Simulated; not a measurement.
# AuF5CuI, PBE: a self-consistent calculation at fixed positions

Program: an electronic-structure code (development build), plane waves with its own PAW datasets. The cell is a crystal's, with a point defect. It was generated, and needn't be a real material.

## Input

Lengths are in Å, energies in eV and positions fractional. Keys for the starting density, mixing and convergence are left out.

```yaml
crystal:
  lattice:
    - [6.096008, -0.136218, 0.149277]
    - [-0.087108, 5.725707, -0.026279]
    - [-0.500799, -1.290137, 3.807613]
  atoms:
    - { symbol: Au, position: [0.985654, 0.971445, 0.986349] }
    - { symbol: F, position: [0.140508, 0.263256, 0.810912] }
    - { symbol: F, position: [0.85612, 0.704077, 0.223107] }
    - { symbol: F, position: [0.51335, 0.491176, 0.494288] }
    - { symbol: F, position: [0.677013, 0.119061, 0.883672] }
    - { symbol: F, position: [0.325571, 0.8464, 0.084705] }
    - { symbol: Cu, position: [0.507821, 0.480502, 0.00296] }
    - { symbol: I, position: [0.053303, 0.473665, 0.518762] }
kpoints:
  mp_grid: { grid: [3, 4, 5], shift: [0.0, 0.0, 0.0] }
magnetization:
  spin_polarized: false
scf:
  occupations: { method: fermi_dirac }
  lower_state_search: "off"
hamiltonian:
  pseudopotentials: { kind: paw }
  xc: pbe
basis:
  ecutwfc: 420
```

## Result

- Free energy: -31321.8268 eV per cell, -3915.2284 eV per atom (its zero depends on the PAW datasets)
- Energy extrapolated to zero smearing: -31321.7388 eV per cell
- Valence electrons: 90
- k-points at the start of the run: 31
- Spin: not polarised

Electrons near each atom are the smooth valence density's integral over a sphere (radii in Å: Au 1.40, F 0.96, Cu 1.40, I 1.40). The spheres may overlap, only waves up to 11 Å⁻¹ are summed, and the values aren't ionic charges.

| Atom | Electrons |
|---|---|
| Au 1 | 17.59 |
| F 2 | 6.70 |
| F 3 | 6.63 |
| F 4 | 6.66 |
| F 5 | 6.59 |
| F 6 | 6.57 |
| Cu 7 | 18.06 |
| I 8 | 14.99 |

Long-wave Fourier components of the smooth valence density, as its integral over the cell times exp(-iG·r), in electrons:

| h k l | d, Å | Re | Im |
|---|---|---|---|
| 1 0 0 | 6.057 | 8.21 | -1.64 |
| 0 1 0 | 5.410 | -15.3 | -1.14 |
| 1 -1 0 | 4.187 | 21.4 | 1.69 |
| 1 1 0 | 3.898 | 17.6 | 5.96 |
| 0 0 1 | 3.813 | 24.4 | 2.60 |
| 0 1 -1 | 3.744 | 4.88 | 0.02 |
| 1 0 -1 | 3.402 | -11.9 | 1.20 |
| 1 1 -1 | 3.274 | 34.1 | 1.75 |
| 1 -1 1 | 3.103 | 13.1 | -6.93 |
| 1 0 1 | 3.076 | -6.25 | 5.33 |
| 2 0 0 | 3.029 | 30.4 | -6.30 |
| 2 -1 0 | 2.727 | -1.43 | 9.81 |
| 0 1 1 | 2.726 | 29.6 | 4.26 |
| 0 2 0 | 2.705 | 26.2 | 8.31 |

This state isn't known to be the ground state.
